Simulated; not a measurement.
# O6CoReSr2, r2SCAN: a self-consistent calculation at fixed positions

Program: an electronic-structure code (development build), plane waves with its own PAW datasets. The cell is a slab in vacuum. It was generated, and needn't be a real material.

## Input

Lengths are in Å, energies in eV and positions fractional. Keys for the starting density, mixing and convergence are left out.

```yaml
crystal:
  lattice:
    - [5.633527, 0.0, 0.0]
    - [2.737853, 4.869608, 0.0]
    - [0.0, 0.0, 15.271365]
  atoms:
    - { symbol: O, position: [0.149065, 0.094543, 0.122895] }
    - { symbol: O, position: [0.442197, 0.009415, 0.268896] }
    - { symbol: O, position: [0.408462, 0.51905, 0.248637] }
    - { symbol: O, position: [0.109356, 0.579502, 0.100136] }
    - { symbol: Co, position: [0.957264, 0.964123, 0.0314] }
    - { symbol: Re, position: [0.28986, 0.304712, 0.18449] }
    - { symbol: Sr, position: [0.629255, 0.628377, 0.11463] }
    - { symbol: Sr, position: [0.947816, 0.98142, 0.257337] }
    - { symbol: O, position: [0.620849, 0.142671, 0.118557] }
    - { symbol: O, position: [0.947927, 0.448681, 0.257001] }
kpoints:
  mp_grid: { grid: [4, 4, 1], shift: [0.0, 0.5, 0.0] }
magnetization:
  spin_polarized: false
scf:
  occupations: { method: fermi_dirac, width: 0.0193 }
  lower_state_search: "off"
hamiltonian:
  pseudopotentials: { kind: paw }
  xc: r2scan
basis:
  ecutwfc: 500
```

## Result

- Free energy: -26534.3872 eV per cell, -2653.4387 eV per atom (its zero depends on the PAW datasets)
- Energy extrapolated to zero smearing: -26534.3752 eV per cell
- Valence electrons: 88
- k-points at the start of the run: 8
- Spin: not polarised

Electrons near each atom are the smooth valence density's integral over a sphere (radii in Å: O 0.95, Co 1.39, Re 1.40, Sr 1.40). The spheres may overlap, only waves up to 11 Å⁻¹ are summed, and the values aren't ionic charges.

| Atom | Electrons |
|---|---|
| O 1 | 5.72 |
| O 2 | 5.62 |
| O 3 | 5.67 |
| O 4 | 5.73 |
| Co 5 | 16.12 |
| Re 6 | 14.51 |
| Sr 7 | 7.99 |
| Sr 8 | 7.97 |
| O 9 | 5.73 |
| O 10 | 5.62 |

Long-wave Fourier components of the smooth valence density, as its integral over the cell times exp(-iG·r), in electrons:

| h k l | d, Å | Re | Im |
|---|---|---|---|
| 0 0 1 | 15.271 | 41.5 | -62.2 |
| 0 0 2 | 7.636 | -16.6 | -39.0 |
| 0 0 3 | 5.090 | -7.83 | -0.88 |
| 1 0 0 | 4.911 | 12.2 | -7.12 |
| 0 1 0 | 4.870 | 10.6 | -7.70 |
| 1 1 0 | 4.842 | 3.42 | 11.8 |
| 1 0 1 | 4.675 | 2.99 | -1.10 |
| 1 0 -1 | 4.675 | 21.6 | 1.17 |
| 0 1 1 | 4.639 | 0.56 | -0.87 |
| 0 1 -1 | 4.639 | 19.9 | -0.07 |
| 1 1 1 | 4.616 | 13.9 | 14.0 |
| 1 1 -1 | 4.616 | 2.62 | 3.33 |
| 1 0 2 | 4.130 | 8.15 | 8.27 |
| 1 0 -2 | 4.130 | 18.2 | 13.4 |

This state isn't known to be the ground state.
